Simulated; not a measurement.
# Lu2V2, r2SCAN +U: a self-consistent calculation at fixed positions

Program: an electronic-structure code (development build), plane waves with its own PAW datasets. The cell is a known structure type with other elements put in, at an estimated volume. It was generated, and needn't be a real material.

## Input

Lengths are in Å, energies in eV and positions fractional. Keys for the starting density, mixing and convergence are left out.

```yaml
crystal:
  lattice:
    - [3.339572, 3.339572, 0.0]
    - [0.0, 3.339572, 3.486243]
    - [3.339572, 0.0, 3.486243]
  atoms:
    - { symbol: Lu, position: [0.0, 0.0, 0.0] }
    - { symbol: Lu, position: [0.5, 0.5, 0.5] }
    - { symbol: V, position: [0.25, 0.25, 0.25], spin: -2.0 }
    - { symbol: V, position: [0.75, 0.75, 0.75], spin: 2.0 }
kpoints:
  mp_grid: { grid: [5, 5, 5], shift: [0.0, 0.0, 0.0] }
magnetization:
  spin_polarized: true
scf:
  occupations: { method: fermi_dirac, width: 0.0548 }
hamiltonian:
  pseudopotentials: { kind: paw }
  xc: r2scan
  hubbard:
    projectors: all-electron-ortho-atomic
    sites: [{ species: V, l: d, u_eff: 1.15 }]
basis:
  ecutwfc: 500
```

## Result

- Free energy: -35319.5141 eV per cell, -8829.8785 eV per atom (its zero depends on the PAW datasets)
- Energy extrapolated to zero smearing: -35319.4936 eV per cell
- Valence electrons: 76
- k-points at the start of the run: 18
- Spin: collinear
- Total spin moment of the cell: about 0.0 μB

Electrons near each atom are the smooth valence density's integral over a sphere (radii in Å: Lu 1.40, V 1.40). The spheres may overlap, only waves up to 11 Å⁻¹ are summed, and the values aren't ionic charges. The spin moments are the program's own, from other spheres that don't overlap.

| Atom | Electrons | Spin moment, μB |
|---|---|---|
| Lu 1 | 23.11 | 0.00 |
| Lu 2 | 23.11 | 0.00 |
| V 3 | 12.13 | -2.94 |
| V 4 | 12.13 | 2.94 |

Long-wave Fourier components of the smooth valence density, as its integral over the cell times exp(-iG·r), in electrons:

| h k l | d, Å | Re | Im |
|---|---|---|---|
| 0 1 1 | 3.486 | 18.8 | 0.00 |
| 1 1 0 | 3.340 | 18.5 | 0.00 |
| 1 0 1 | 3.340 | 18.5 | 0.00 |
| 1 0 -1 | 2.412 | 43.6 | 0.00 |
| 1 1 2 | 2.412 | 43.6 | 0.00 |
| 1 2 1 | 2.412 | 43.6 | 0.00 |
| 1 -1 0 | 2.412 | 43.6 | 0.00 |
| 0 1 -1 | 2.361 | 42.8 | 0.00 |
| 2 1 1 | 2.361 | 42.8 | 0.00 |
| 0 0 2 | 1.955 | 13.5 | 0.00 |
| 0 2 0 | 1.955 | 13.5 | 0.00 |
| 2 2 2 | 1.955 | 13.5 | 0.00 |
| 2 0 0 | 1.955 | 13.5 | 0.00 |
| 0 2 2 | 1.743 | 31.2 | 0.00 |

This state isn't known to be the ground state.
